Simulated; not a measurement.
# Lu2I2O2, PBE: a self-consistent calculation at fixed positions

Program: an electronic-structure code (development build), plane waves with its own PAW datasets. The cell is strained, with displaced atoms. It was generated, and needn't be a real material.

## Input

Lengths are in Å, energies in eV and positions fractional. Keys for the starting density, mixing and convergence are left out.

```yaml
crystal:
  lattice:
    - [3.791268, -0.008825, -0.011603]
    - [-0.008825, 3.762651, 0.000324]
    - [-0.027633, 0.000771, 8.818205]
  atoms:
    - { symbol: Lu, position: [0.755553, 0.747017, 0.385099] }
    - { symbol: Lu, position: [0.237297, 0.243867, 0.617856] }
    - { symbol: I, position: [0.247755, 0.25011, 0.181382] }
    - { symbol: I, position: [0.742377, 0.743272, 0.820497] }
    - { symbol: O, position: [0.77043, 0.267893, 0.514114] }
    - { symbol: O, position: [0.245716, 0.76568, 0.494615] }
kpoints:
  mp_grid: { grid: [5, 5, 2], shift: [0.0, 0.0, 0.0] }
magnetization:
  spin_polarized: false
scf:
  occupations: { method: fermi_dirac }
  lower_state_search: "off"
hamiltonian:
  pseudopotentials: { kind: paw }
  xc: pbe
basis:
  ecutwfc: 420
```

## Result

- Free energy: -45635.5694 eV per cell, -7605.9282 eV per atom (its zero depends on the PAW datasets)
- Energy extrapolated to zero smearing: -45635.5694 eV per cell
- Valence electrons: 96
- k-points at the start of the run: 26
- Spin: not polarised

Electrons near each atom are the smooth valence density's integral over a sphere (radii in Å: Lu 1.40, I 1.40, O 0.95). The spheres may overlap, only waves up to 11 Å⁻¹ are summed, and the values aren't ionic charges.

| Atom | Electrons |
|---|---|
| Lu 1 | 23.19 |
| Lu 2 | 23.30 |
| I 3 | 15.19 |
| I 4 | 15.19 |
| O 5 | 5.86 |
| O 6 | 5.85 |

Long-wave Fourier components of the smooth valence density, as its integral over the cell times exp(-iG·r), in electrons:

| h k l | d, Å | Re | Im |
|---|---|---|---|
| 0 0 1 | 8.818 | -33.3 | 0.58 |
| 0 0 2 | 4.409 | -1.73 | -0.47 |
| 1 0 0 | 3.791 | 2.60 | -0.01 |
| 0 1 0 | 3.763 | -0.21 | 0.00 |
| 1 0 -1 | 3.491 | -5.95 | -0.05 |
| 1 0 1 | 3.475 | 0.93 | -0.10 |
| 0 1 1 | 3.461 | 4.30 | 0.08 |
| 0 1 -1 | 3.461 | -5.12 | -0.34 |
| 0 0 3 | 2.939 | -8.07 | 0.52 |
| 1 0 -2 | 2.884 | 48.4 | 2.02 |
| 1 0 2 | 2.866 | -46.0 | -0.58 |
| 0 1 2 | 2.862 | -49.0 | -0.27 |
| 0 1 -2 | 2.862 | 49.5 | 2.01 |
| 1 -1 0 | 2.677 | 41.8 | -0.47 |

This state isn't known to be the ground state.
